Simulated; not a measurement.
# Sb2Cl10, PBE: a self-consistent calculation at fixed positions

Program: an electronic-structure code (development build), plane waves with its own PAW datasets. The cell matches entry 1535166 of the Crystallography Open Database, at 0.989 times its volume per atom.

## Input

Lengths are in Å, energies in eV and positions fractional. Keys for the starting density, mixing and convergence are left out.

```yaml
crystal:
  lattice:
    - [7.386329, 0.0, 0.0]
    - [-3.693165, 6.39675, 0.0]
    - [0.0, 0.0, 7.910039]
  atoms:
    - { symbol: Sb, position: [0.6667, 0.3333, 0.75] }
    - { symbol: Sb, position: [0.3334, 0.6667, 0.25] }
    - { symbol: Cl, position: [0.84346, 0.68692, 0.75] }
    - { symbol: Cl, position: [0.15654, 0.84346, 0.25] }
    - { symbol: Cl, position: [0.31308, 0.15654, 0.75] }
    - { symbol: Cl, position: [0.15654, 0.31308, 0.25] }
    - { symbol: Cl, position: [0.84346, 0.15654, 0.75] }
    - { symbol: Cl, position: [0.68692, 0.84346, 0.25] }
    - { symbol: Cl, position: [0.6667, 0.3333, 0.4561] }
    - { symbol: Cl, position: [0.3334, 0.6667, 0.9561] }
    - { symbol: Cl, position: [0.6667, 0.3333, 0.0439] }
    - { symbol: Cl, position: [0.3333, 0.6666, 0.5439] }
kpoints:
  mp_grid: { grid: [3, 3, 3], shift: [0.0, 0.0, 0.5] }
magnetization:
  spin_polarized: false
scf:
  occupations: { method: fermi_dirac }
  lower_state_search: "off"
hamiltonian:
  pseudopotentials: { kind: paw }
  xc: pbe
basis:
  ecutwfc: 420
```

## Result

- Free energy: -23771.1984 eV per cell, -1980.9332 eV per atom (its zero depends on the PAW datasets)
- Energy extrapolated to zero smearing: -23771.1984 eV per cell
- Valence electrons: 100
- k-points at the start of the run: 14
- Spin: not polarised

Electrons near each atom are the smooth valence density's integral over a sphere (radii in Å: Sb 1.40, Cl 1.28). The spheres may overlap, only waves up to 11 Å⁻¹ are summed, and the values aren't ionic charges.

| Atom | Electrons |
|---|---|
| Sb 1 | 13.43 |
| Sb 2 | 13.43 |
| Cl 3 | 6.23 |
| Cl 4 | 6.23 |
| Cl 5 | 6.23 |
| Cl 6 | 6.23 |
| Cl 7 | 6.23 |
| Cl 8 | 6.24 |
| Cl 9 | 6.23 |
| Cl 10 | 6.23 |
| Cl 11 | 6.23 |
| Cl 12 | 6.23 |

Long-wave Fourier components of the smooth valence density, as its integral over the cell times exp(-iG·r), in electrons:

| h k l | d, Å | Re | Im |
|---|---|---|---|
| 0 1 0 | 6.397 | -16.2 | 0.00 |
| 1 -1 0 | 6.397 | -16.2 | 0.01 |
| 1 0 0 | 6.397 | -16.2 | 0.01 |
| 0 1 1 | 4.974 | 23.2 | 0.00 |
| 0 1 -1 | 4.974 | -23.2 | 0.00 |
| 1 -1 1 | 4.974 | 23.2 | 0.00 |
| 1 -1 -1 | 4.974 | -23.2 | 0.00 |
| 1 0 1 | 4.974 | -23.2 | 0.01 |
| 1 0 -1 | 4.974 | 23.2 | 0.00 |
| 0 0 2 | 3.955 | -32.2 | 0.00 |
| 1 -2 0 | 3.693 | 28.9 | -0.01 |
| 1 1 0 | 3.693 | 28.9 | -0.01 |
| 2 -1 0 | 3.693 | 28.9 | -0.02 |
| 0 1 2 | 3.364 | -3.09 | 0.00 |

This state isn't known to be the ground state.
